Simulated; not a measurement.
# Tl3Lu, PBE: a self-consistent calculation at fixed positions

Program: an electronic-structure code (development build), plane waves with its own PAW datasets. The cell is a known structure type with other elements put in, at an estimated volume. It was generated, and needn't be a real material.

## Input

Lengths are in Å, energies in eV and positions fractional. Keys for the starting density, mixing and convergence are left out.

```yaml
crystal:
  lattice:
    - [4.916434, 0.0, 0.0]
    - [0.0, 4.916434, 0.0]
    - [0.0, 0.0, 4.916434]
  atoms:
    - { symbol: Tl, position: [0.0, 0.5, 0.5] }
    - { symbol: Tl, position: [0.5, 0.0, 0.5] }
    - { symbol: Tl, position: [0.5, 0.5, 0.0] }
    - { symbol: Lu, position: [0.0, 0.0, 0.0] }
kpoints:
  mp_grid: { grid: [4, 4, 4], shift: [0.5, 0.5, 0.5] }
magnetization:
  spin_polarized: false
scf:
  occupations: { method: fermi_dirac }
  lower_state_search: "off"
hamiltonian:
  pseudopotentials: { kind: paw }
  xc: pbe
basis:
  ecutwfc: 420
```

## Result

- Free energy: -49065.1304 eV per cell, -12266.2826 eV per atom (its zero depends on the PAW datasets)
- Energy extrapolated to zero smearing: -49065.0709 eV per cell
- Valence electrons: 64
- k-points at the start of the run: 4
- Spin: not polarised

Electrons near each atom are the smooth valence density's integral over a sphere (radii in Å: Tl 1.40, Lu 1.40). The spheres may overlap, only waves up to 11 Å⁻¹ are summed, and the values aren't ionic charges.

| Atom | Electrons |
|---|---|
| Tl 1 | 11.25 |
| Tl 2 | 11.25 |
| Tl 3 | 11.25 |
| Lu 4 | 22.65 |

Long-wave Fourier components of the smooth valence density, as its integral over the cell times exp(-iG·r), in electrons:

| h k l | d, Å | Re | Im |
|---|---|---|---|
| 0 0 1 | 4.916 | 11.1 | 0.00 |
| 0 1 0 | 4.916 | 11.1 | 0.00 |
| 1 0 0 | 4.916 | 11.1 | 0.00 |
| 0 1 1 | 3.476 | 10.4 | 0.00 |
| 0 1 -1 | 3.476 | 10.4 | 0.00 |
| 1 0 1 | 3.476 | 10.4 | 0.00 |
| 1 0 -1 | 3.476 | 10.4 | 0.00 |
| 1 1 0 | 3.476 | 10.4 | 0.00 |
| 1 -1 0 | 3.476 | 10.4 | 0.00 |
| 1 1 1 | 2.838 | 35.9 | 0.00 |
| 1 1 -1 | 2.838 | 35.9 | 0.00 |
| 1 -1 1 | 2.838 | 35.9 | 0.00 |
| 1 -1 -1 | 2.838 | 35.9 | 0.00 |
| 0 0 2 | 2.458 | 31.1 | 0.00 |

This state isn't known to be the ground state.
